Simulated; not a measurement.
# Pb2Re2, a composed functional: a self-consistent calculation at fixed positions

Program: an electronic-structure code (development build), plane waves with its own PAW datasets. The cell is a known structure type with other elements put in, then strained and with its atoms displaced. It was generated, and needn't be a real material.

## Input

Lengths are in Å, energies in eV and positions fractional. Keys for the starting density, mixing and convergence are left out.

```yaml
crystal:
  lattice:
    - [3.029302, 3.007945, -0.017532]
    - [3.001964, -2.980597, 0.014203]
    - [0.002963, 0.028253, -5.368095]
  atoms:
    - { symbol: Pb, position: [0.260556, 0.745256, 0.241422] }
    - { symbol: Pb, position: [0.744912, 0.23085, 0.788197] }
    - { symbol: Re, position: [0.238537, 0.241296, 0.986496] }
    - { symbol: Re, position: [0.755651, 0.725491, 0.012642] }
kpoints:
  mp_grid: { grid: [4, 4, 4], shift: [0.0, 0.5, 0.5] }
magnetization:
  spin_polarized: false
scf:
  occupations: { method: fermi_dirac }
  lower_state_search: "off"
hamiltonian:
  pseudopotentials: { kind: paw }
  xc:
    exchange: { pbe: { weight: 1.0, kappa: 0.95, mu: 0.2047 } }
    correlation: lyp
basis:
  ecutwfc: 420
```

## Result

- Free energy: -45401.0985 eV per cell, -11350.2746 eV per atom (its zero depends on the PAW datasets)
- Energy extrapolated to zero smearing: -45401.0192 eV per cell
- Valence electrons: 58
- k-points at the start of the run: 32
- Spin: not polarised

Electrons near each atom are the smooth valence density's integral over a sphere (radii in Å: Pb 1.40, Re 1.40). The spheres may overlap, only waves up to 11 Å⁻¹ are summed, and the values aren't ionic charges.

| Atom | Electrons |
|---|---|
| Pb 1 | 12.69 |
| Pb 2 | 12.93 |
| Re 3 | 14.15 |
| Re 4 | 14.14 |

Long-wave Fourier components of the smooth valence density, as its integral over the cell times exp(-iG·r), in electrons:

| h k l | d, Å | Re | Im |
|---|---|---|---|
| 0 0 1 | 5.368 | 27.8 | -0.23 |
| 1 0 0 | 4.269 | 0.21 | 0.02 |
| 0 1 0 | 4.230 | -0.19 | -0.04 |
| 1 0 1 | 3.355 | -14.0 | 1.88 |
| 0 1 -1 | 3.333 | -18.5 | -2.98 |
| 1 0 -1 | 3.328 | 15.7 | 1.23 |
| 0 1 1 | 3.312 | 17.0 | -0.23 |
| 1 1 0 | 3.015 | -1.63 | -1.19 |
| 1 -1 0 | 2.994 | 1.57 | -0.04 |
| 0 0 2 | 2.684 | 1.83 | 2.45 |
| 1 1 1 | 2.630 | -13.2 | -1.79 |
| 1 1 -1 | 2.628 | -10.9 | -1.22 |
| 1 -1 1 | 2.627 | 12.0 | -0.81 |
| 1 -1 -1 | 2.603 | 11.9 | -1.24 |

This state isn't known to be the ground state.
